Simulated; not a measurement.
# Te2Yb2, PBE +U: a self-consistent calculation at fixed positions

Program: an electronic-structure code (development build), plane waves with its own PAW datasets. The cell matches entry 1540129 of the Crystallography Open Database, at 1.000 times its volume per atom.

## Input

Lengths are in Å, energies in eV and positions fractional. Keys for the starting density, mixing and convergence are left out.

```yaml
crystal:
  lattice:
    - [0.0, 3.18357366, 3.18357366]
    - [3.18357366, 0.0, 3.18357366]
    - [6.36714732, 6.36714732, 0.0]
  atoms:
    - { symbol: Te, position: [0.0, 0.0, 0.0] }
    - { symbol: Te, position: [0.0, 0.0, 0.5] }
    - { symbol: Yb, position: [0.5, 0.5, 0.25] }
    - { symbol: Yb, position: [0.5, 0.5, 0.75] }
kpoints:
  mp_grid: { grid: [5, 5, 3], shift: [0.0, 0.0, 0.0] }
magnetization:
  spin_polarized: true
scf:
  occupations: { method: fermi_dirac }
hamiltonian:
  pseudopotentials: { kind: paw }
  xc: pbe
  hubbard:
    projectors: all-electron-ortho-atomic
    sites: [{ species: Yb, l: f, u_eff: 5.67 }]
basis:
  ecutwfc: 420
```

## Result

- Free energy: -41555.6128 eV per cell, -10388.9032 eV per atom (its zero depends on the PAW datasets)
- Energy extrapolated to zero smearing: -41555.6126 eV per cell
- Valence electrons: 80
- k-points at the start of the run: 24
- Spin: collinear, with every site's spin moment under 0.01 μB

Electrons near each atom are the smooth valence density's integral over a sphere (radii in Å: Te 1.40, Yb 1.40). The spheres may overlap, only waves up to 11 Å⁻¹ are summed, and the values aren't ionic charges.

| Atom | Electrons |
|---|---|
| Te 1 | 14.25 |
| Te 2 | 14.25 |
| Yb 3 | 22.07 |
| Yb 4 | 22.07 |

Long-wave Fourier components of the smooth valence density, as its integral over the cell times exp(-iG·r), in electrons:

| h k l | d, Å | Re | Im |
|---|---|---|---|
| 0 0 2 | 3.676 | -14.5 | 0.00 |
| 0 1 0 | 3.676 | -14.5 | 0.00 |
| 1 0 0 | 3.676 | -14.5 | 0.00 |
| 1 1 2 | 3.676 | -14.5 | 0.00 |
| 0 1 2 | 3.184 | 54.0 | 0.00 |
| 1 0 2 | 3.184 | 54.0 | 0.00 |
| 1 1 0 | 3.184 | 54.0 | 0.00 |
| 0 1 -2 | 2.251 | 40.8 | 0.00 |
| 1 0 -2 | 2.251 | 40.8 | 0.00 |
| 1 1 4 | 2.251 | 40.8 | 0.00 |
| 1 2 2 | 2.251 | 40.8 | 0.00 |
| 1 -1 0 | 2.251 | 40.8 | 0.00 |
| 2 1 2 | 2.251 | 40.8 | 0.00 |
| 0 1 4 | 1.920 | -11.8 | 0.00 |

This state isn't known to be the ground state.
